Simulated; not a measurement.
# Li4Er4O8, PBE: a self-consistent calculation at fixed positions

Program: an electronic-structure code (development build), plane waves with its own PAW datasets. The cell is a known structure type with other elements put in, at an estimated volume. It was generated, and needn't be a real material.

## Input

Lengths are in Å, energies in eV and positions fractional. Keys for the starting density, mixing and convergence are left out.

```yaml
crystal:
  lattice:
    - [6.065353, 0.0, 0.0]
    - [0.0, 6.021436, 0.0]
    - [-3.001388, 0.0, 5.365949]
  atoms:
    - { symbol: Li, position: [0.25, 0.625, 0.0] }
    - { symbol: Li, position: [0.75, 0.125, 0.5] }
    - { symbol: Li, position: [0.75, 0.375, 0.0] }
    - { symbol: Li, position: [0.25, 0.875, 0.5] }
    - { symbol: Er, position: [0.25, 0.125, 0.0] }
    - { symbol: Er, position: [0.75, 0.625, 0.5] }
    - { symbol: Er, position: [0.75, 0.875, 0.0] }
    - { symbol: Er, position: [0.25, 0.375, 0.5] }
    - { symbol: O, position: [0.0, 0.15, 0.2] }
    - { symbol: O, position: [0.0, 0.65, 0.3] }
    - { symbol: O, position: [0.0, 0.85, 0.8] }
    - { symbol: O, position: [0.0, 0.35, 0.7] }
    - { symbol: O, position: [0.45, 0.1, 0.75] }
    - { symbol: O, position: [0.55, 0.6, 0.75] }
    - { symbol: O, position: [0.55, 0.9, 0.25] }
    - { symbol: O, position: [0.45, 0.4, 0.25] }
kpoints:
  mp_grid: { grid: [4, 3, 4], shift: [0.0, 0.0, 0.0] }
magnetization:
  spin_polarized: false
scf:
  occupations: { method: fermi_dirac }
  lower_state_search: "off"
hamiltonian:
  pseudopotentials: { kind: paw }
  xc: pbe
basis:
  ecutwfc: 420
```

## Result

- Free energy: -53724.0667 eV per cell, -3357.7542 eV per atom (its zero depends on the PAW datasets)
- Energy extrapolated to zero smearing: -53723.0493 eV per cell
- Valence electrons: 148
- k-points at the start of the run: 20
- Spin: not polarised

Electrons near each atom are the smooth valence density's integral over a sphere (radii in Å: Li 1.40, Er 1.40, O 0.95). The spheres may overlap, only waves up to 11 Å⁻¹ are summed, and the values aren't ionic charges.

| Atom | Electrons |
|---|---|
| Li 1 | 3.18 |
| Li 2 | 3.18 |
| Li 3 | 3.18 |
| Li 4 | 3.18 |
| Er 5 | 20.30 |
| Er 6 | 20.30 |
| Er 7 | 20.30 |
| Er 8 | 20.30 |
| O 9 | 5.70 |
| O 10 | 5.70 |
| O 11 | 5.70 |
| O 12 | 5.70 |
| O 13 | 5.70 |
| O 14 | 5.70 |
| O 15 | 5.70 |
| O 16 | 5.70 |

Long-wave Fourier components of the smooth valence density, as the integral over the cell of the density times exp(-iG·r), in electrons:

| h k l | d, Å | Re | Im |
|---|---|---|---|
| 1 0 0 | 5.293 | 1.14 | 0.00 |
| 0 1 1 | 4.006 | 45.7 | 0.00 |
| 0 1 -1 | 4.006 | 45.7 | 0.00 |
| 1 1 0 | 3.976 | -45.5 | 0.00 |
| 1 -1 0 | 3.976 | 45.5 | 0.00 |
| 1 1 -1 | 3.965 | -1.48 | 0.00 |
| 1 -1 -1 | 3.965 | -1.48 | 0.00 |
| 1 0 -2 | 3.074 | 2.72 | 0.00 |
| 1 1 1 | 2.749 | 7.48 | 0.00 |
| 1 -1 1 | 2.749 | 7.48 | 0.00 |
| 1 1 -2 | 2.737 | -22.3 | 0.00 |
| 1 -1 -2 | 2.737 | 22.3 | 0.00 |
| 2 1 -1 | 2.708 | -22.1 | 0.00 |
| 2 -1 -1 | 2.708 | -22.1 | 0.00 |

This state isn't known to be the ground state. Spin polarisation was switched off, and a magnetic state may lie much lower.
